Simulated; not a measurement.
# OsCl4, r2SCAN: a self-consistent calculation at fixed positions

Program: an electronic-structure code (development build), plane waves with its own PAW datasets. The system is an isolated atom, molecule or cluster in a periodic box.

## Input

Lengths are in Å, energies in eV and positions fractional. Keys for the starting density, mixing and convergence are left out.

```yaml
crystal:
  lattice:
    - [13.448651, 0.0, 0.0]
    - [0.0, 13.552013, 0.0]
    - [0.0, 0.0, 13.829071]
  atoms:
    - { symbol: Os, position: [0.527889392, 0.458929718, 0.485909685] }
    - { symbol: Cl, position: [0.612517512, 0.458801407, 0.631560513] }
    - { symbol: Cl, position: [0.37886149, 0.375971893, 0.503688558] }
    - { symbol: Cl, position: [0.62113851, 0.382943661, 0.368439487] }
    - { symbol: Cl, position: [0.501900453, 0.624028107, 0.440809745] }
kpoints:
  mp_grid: { grid: [1, 1, 1], shift: [0.0, 0.0, 0.0] }
magnetization:
  spin_polarized: false
scf:
  occupations: { method: cold, width: 0.0553 }
  lower_state_search: "off"
hamiltonian:
  pseudopotentials: { kind: paw }
  xc: r2scan
basis:
  ecutwfc: 500
```

## Result

- Free energy: -15732.5290 eV per cell, -3146.5058 eV per atom (its zero depends on the PAW datasets)
- Energy extrapolated to zero smearing: -15732.5290 eV per cell
- Valence electrons: 44
- k-points at the start of the run: 1
- Spin: not polarised

Electrons near each atom are the smooth valence density's integral over a sphere (radii in Å: Os 1.40, Cl 1.28). The spheres may overlap, only waves up to 11 Å⁻¹ are summed, and the values aren't ionic charges.

| Atom | Electrons |
|---|---|
| Os 1 | 14.58 |
| Cl 2 | 6.16 |
| Cl 3 | 6.16 |
| Cl 4 | 6.17 |
| Cl 5 | 6.14 |

Long-wave Fourier components of the smooth valence density, as its integral over the cell times exp(-iG·r), in electrons:

| h k l | d, Å | Re | Im |
|---|---|---|---|
| 0 0 1 | 13.829 | -37.6 | -3.66 |
| 0 1 0 | 13.552 | -36.1 | -10.2 |
| 1 0 0 | 13.449 | -36.8 | 7.15 |
| 0 1 1 | 9.679 | 30.3 | 9.97 |
| 0 1 -1 | 9.679 | 31.5 | 6.41 |
| 1 0 1 | 9.641 | 32.5 | -0.71 |
| 1 0 -1 | 9.641 | 31.4 | -7.48 |
| 1 1 0 | 9.546 | 32.0 | 0.12 |
| 1 -1 0 | 9.546 | 28.9 | -13.7 |
| 1 1 1 | 7.856 | -26.5 | -4.67 |
| 1 1 -1 | 7.856 | -27.0 | 1.98 |
| 1 -1 1 | 7.856 | -26.0 | 9.45 |
| 1 -1 -1 | 7.856 | -26.5 | 10.2 |
| 0 0 2 | 6.915 | 23.4 | 6.31 |

This state isn't known to be the ground state.
